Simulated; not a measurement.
# I2N8Rb2, r2SCAN: a self-consistent calculation at fixed positions

Program: an electronic-structure code (development build), plane waves with its own PAW datasets. The cell is disordered. It was generated, and needn't be a real material.

## Input

Lengths are in Å, energies in eV and positions fractional. Keys for the starting density, mixing and convergence are left out.

```yaml
crystal:
  lattice:
    - [6.492772, -0.810993, -0.446827]
    - [0.879048, 5.552368, 1.112373]
    - [-0.661876, -0.161217, 7.024514]
  atoms:
    - { symbol: I, position: [0.480124, 0.992441, 0.313252] }
    - { symbol: I, position: [0.993727, 0.952483, 0.961321] }
    - { symbol: "N", position: [0.25661, 0.862447, 0.748172] }
    - { symbol: "N", position: [0.71595, 0.162101, 0.582553] }
    - { symbol: "N", position: [0.013504, 0.049772, 0.561096] }
    - { symbol: "N", position: [0.890955, 0.627609, 0.763042] }
    - { symbol: "N", position: [0.407164, 0.141162, 0.613577] }
    - { symbol: "N", position: [0.841365, 0.074235, 0.241694] }
    - { symbol: "N", position: [0.575519, 0.486324, 0.612307] }
    - { symbol: "N", position: [0.304654, 0.170141, 0.869955] }
    - { symbol: Rb, position: [0.576281, 0.541088, 0.044129] }
    - { symbol: Rb, position: [0.113727, 0.568939, 0.419975] }
kpoints:
  mp_grid: { grid: [3, 3, 3], shift: [0.0, 0.0, 0.0] }
magnetization:
  spin_polarized: false
scf:
  occupations: { method: fermi_dirac }
  lower_state_search: "off"
hamiltonian:
  pseudopotentials: { kind: paw }
  xc: r2scan
total_charge: 1
basis:
  ecutwfc: 500
```

## Result

- Free energy: -24661.9418 eV per cell, -2055.1618 eV per atom (its zero depends on the PAW datasets)
- Energy extrapolated to zero smearing: -24661.7918 eV per cell
- Valence electrons: 91
- k-points at the start of the run: 14
- Spin: not polarised

Electrons near each atom are the smooth valence density's integral over a sphere (radii in Å: I 1.40, N 1.02, Rb 1.40). The spheres may overlap, only waves up to 11 Å⁻¹ are summed, and the values aren't ionic charges.

| Atom | Electrons |
|---|---|
| I 1 | 14.83 |
| I 2 | 14.76 |
| N 3 | 4.21 |
| N 4 | 4.15 |
| N 5 | 4.13 |
| N 6 | 4.13 |
| N 7 | 4.18 |
| N 8 | 4.22 |
| N 9 | 4.10 |
| N 10 | 4.19 |
| Rb 11 | 7.45 |
| Rb 12 | 7.44 |

Long-wave Fourier components of the smooth valence density, as its integral over the cell times exp(-iG·r), in electrons:

| h k l | d, Å | Re | Im |
|---|---|---|---|
| 0 0 1 | 6.877 | -2.18 | 2.12 |
| 1 0 0 | 6.470 | -0.85 | -1.06 |
| 0 1 0 | 5.654 | 25.5 | 1.26 |
| 1 0 -1 | 5.149 | 6.92 | -8.61 |
| 0 1 1 | 4.762 | 3.83 | 1.42 |
| 1 0 1 | 4.370 | 13.3 | 12.5 |
| 1 1 0 | 4.355 | 6.28 | 3.51 |
| 1 -1 0 | 4.166 | 2.36 | -13.0 |
| 0 1 -1 | 4.058 | 2.68 | 12.4 |
| 1 -1 -1 | 3.980 | 9.80 | -19.4 |
| 1 1 1 | 3.704 | 15.1 | 4.83 |
| 1 1 -1 | 3.655 | 10.1 | -12.5 |
| 0 0 2 | 3.439 | 3.31 | 5.96 |
| 1 0 -2 | 3.265 | 2.38 | -4.22 |

This state isn't known to be the ground state.
